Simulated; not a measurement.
# Sb6Cu2Hf4, a composed functional: a self-consistent calculation at fixed positions

Program: an electronic-structure code (development build), plane waves with its own PAW datasets. The cell is a slab in vacuum. It was generated, and needn't be a real material.

## Input

Lengths are in Å, energies in eV and positions fractional. Keys for the starting density, mixing and convergence are left out.

```yaml
crystal:
  lattice:
    - [3.970929, 0.0, 0.0]
    - [0.264216, 8.446405, 0.0]
    - [0.0, 0.0, 19.796811]
  atoms:
    - { symbol: Sb, position: [0.517776, 0.984199, 0.149269] }
    - { symbol: Sb, position: [0.520494, 0.97493, 0.351236] }
    - { symbol: Cu, position: [0.009073, 0.001326, 0.04906] }
    - { symbol: Cu, position: [0.017387, 0.982826, 0.251494] }
    - { symbol: Hf, position: [0.498949, 0.723835, 0.051478] }
    - { symbol: Hf, position: [0.53346, 0.720484, 0.250079] }
    - { symbol: Hf, position: [0.015042, 0.260439, 0.150426] }
    - { symbol: Hf, position: [0.030062, 0.2389, 0.350118] }
    - { symbol: Sb, position: [0.500819, 0.36946, 0.049487] }
    - { symbol: Sb, position: [0.523626, 0.357133, 0.253017] }
    - { symbol: Sb, position: [0.002867, 0.604686, 0.150247] }
    - { symbol: Sb, position: [0.036487, 0.598973, 0.352767] }
kpoints:
  mp_grid: { grid: [5, 2, 1], shift: [0.0, 0.5, 0.0] }
magnetization:
  spin_polarized: false
scf:
  occupations: { method: fermi_dirac }
  lower_state_search: "off"
hamiltonian:
  pseudopotentials: { kind: paw }
  xc:
    exchange: { pbe: { weight: 1.0, kappa: 1.222, mu: 0.2256 } }
    correlation: lyp
basis:
  ecutwfc: 420
```

## Result

- Free energy: -115122.9351 eV per cell, -9593.5779 eV per atom (its zero depends on the PAW datasets)
- Energy extrapolated to zero smearing: -115122.7839 eV per cell
- Valence electrons: 232
- k-points at the start of the run: 5
- Spin: not polarised

Electrons near each atom are the smooth valence density's integral over a sphere (radii in Å: Sb 1.40, Cu 1.40, Hf 1.40). The spheres may overlap, only waves up to 11 Å⁻¹ are summed, and the values aren't ionic charges.

| Atom | Electrons |
|---|---|
| Sb 1 | 13.23 |
| Sb 2 | 13.16 |
| Cu 3 | 18.23 |
| Cu 4 | 18.47 |
| Hf 5 | 23.76 |
| Hf 6 | 23.91 |
| Hf 7 | 23.93 |
| Hf 8 | 23.82 |
| Sb 9 | 13.14 |
| Sb 10 | 13.28 |
| Sb 11 | 13.31 |
| Sb 12 | 13.10 |

Long-wave Fourier components of the smooth valence density, as its integral over the cell times exp(-iG·r), in electrons:

| h k l | d, Å | Re | Im |
|---|---|---|---|
| 0 0 1 | 19.797 | 55.6 | -167 |
| 0 0 2 | 9.898 | -43.3 | -32.8 |
| 0 1 0 | 8.446 | 15.2 | 0.31 |
| 0 1 1 | 7.769 | -0.39 | 1.81 |
| 0 1 -1 | 7.769 | 6.65 | 23.3 |
| 0 0 3 | 6.599 | 32.7 | -21.4 |
| 0 1 2 | 6.425 | 5.55 | 4.56 |
| 0 1 -2 | 6.425 | -10.7 | 4.90 |
| 0 1 3 | 5.200 | -4.73 | 6.47 |
| 0 1 -3 | 5.200 | 16.9 | 6.65 |
| 0 0 4 | 4.949 | -8.72 | -49.2 |
| 0 1 4 | 4.270 | 15.2 | 29.2 |
| 0 1 -4 | 4.270 | -7.04 | 43.2 |
| 0 2 0 | 4.223 | -22.4 | -4.66 |

This state isn't known to be the ground state.
